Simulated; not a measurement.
# Cu2Al2O4, LDA with spin-orbit coupling: a self-consistent calculation at fixed positions

Program: an electronic-structure code (development build), plane waves with its own PAW datasets. The cell is strained, with displaced atoms. It was generated, and needn't be a real material.

## Input

Lengths are in Å, energies in eV and positions fractional. Keys for the starting density, mixing and convergence are left out.

```yaml
crystal:
  lattice:
    - [1.41462, 2.444986, 0.004812]
    - [-1.394988, 2.433652, 0.001131]
    - [0.014543, 0.013557, 11.082919]
  atoms:
    - { symbol: Cu, position: [0.336136, 0.321513, 0.255056], spin: 1, spin_axis: [0.00131, 0.00122, 1.0] }
    - { symbol: Cu, position: [0.632458, 0.707481, 0.753745], spin: 1, spin_axis: [0.00131, 0.00122, 1.0] }
    - { symbol: Al, position: [0.999338, 0.99357, 0.998303] }
    - { symbol: Al, position: [0.996558, 0.964304, 0.485307] }
    - { symbol: O, position: [0.321494, 0.314896, 0.082785] }
    - { symbol: O, position: [0.672588, 0.653896, 0.58493] }
    - { symbol: O, position: [0.339365, 0.328217, 0.416719] }
    - { symbol: O, position: [0.643561, 0.669603, 0.918425] }
kpoints:
  mp_grid: { grid: [7, 7, 2], shift: [0.5, 0.5, 0.0] }
magnetization:
  noncollinear: true
  spin_orbit: true
scf:
  occupations: { method: fermi_dirac, width: 0.0103 }
hamiltonian:
  pseudopotentials: { kind: paw_fr }
  xc: lda
basis:
  ecutwfc: 420
```

## Result

- Free energy: -16365.4156 eV per cell, -2045.6770 eV per atom (its zero depends on the PAW datasets)
- Energy extrapolated to zero smearing: -16365.4156 eV per cell
- Valence electrons: 68
- k-points at the start of the run: 98
- Spin: spinor wavefunctions, with every site's spin moment under 0.01 μB

Electrons near each atom are the smooth valence density's integral over a sphere (radii in Å: Cu 1.40, Al 1.40, O 0.95). The spheres may overlap, only waves up to 11 Å⁻¹ are summed, and the values aren't ionic charges.

| Atom | Electrons |
|---|---|
| Cu 1 | 19.07 |
| Cu 2 | 18.99 |
| Al 3 | 4.56 |
| Al 4 | 4.52 |
| O 5 | 5.86 |
| O 6 | 5.79 |
| O 7 | 5.98 |
| O 8 | 5.91 |

Long-wave Fourier components of the smooth valence density, as the integral over the cell of the density times exp(-iG·r), in electrons:

| h k l | d, Å | Re | Im |
|---|---|---|---|
| 0 0 1 | 11.083 | -0.07 | -0.15 |
| 0 0 2 | 5.541 | -20.0 | 2.07 |
| 0 0 3 | 3.694 | 0.79 | -0.19 |
| 0 0 4 | 2.771 | 20.2 | -2.89 |
| 1 0 0 | 2.443 | -23.1 | -1.86 |
| 1 1 0 | 2.439 | -21.5 | -0.75 |
| 0 1 0 | 2.426 | -16.2 | 0.46 |
| 1 0 1 | 2.388 | -27.1 | -2.12 |
| 1 0 -1 | 2.384 | 26.7 | 2.38 |
| 1 1 1 | 2.384 | 27.7 | -0.48 |
| 1 1 -1 | 2.381 | -28.2 | -1.92 |
| 0 1 -1 | 2.371 | 30.9 | -1.08 |
| 0 1 1 | 2.370 | -29.7 | 2.58 |
| 1 0 2 | 2.238 | 11.5 | -0.29 |

This state isn't known to be the ground state.
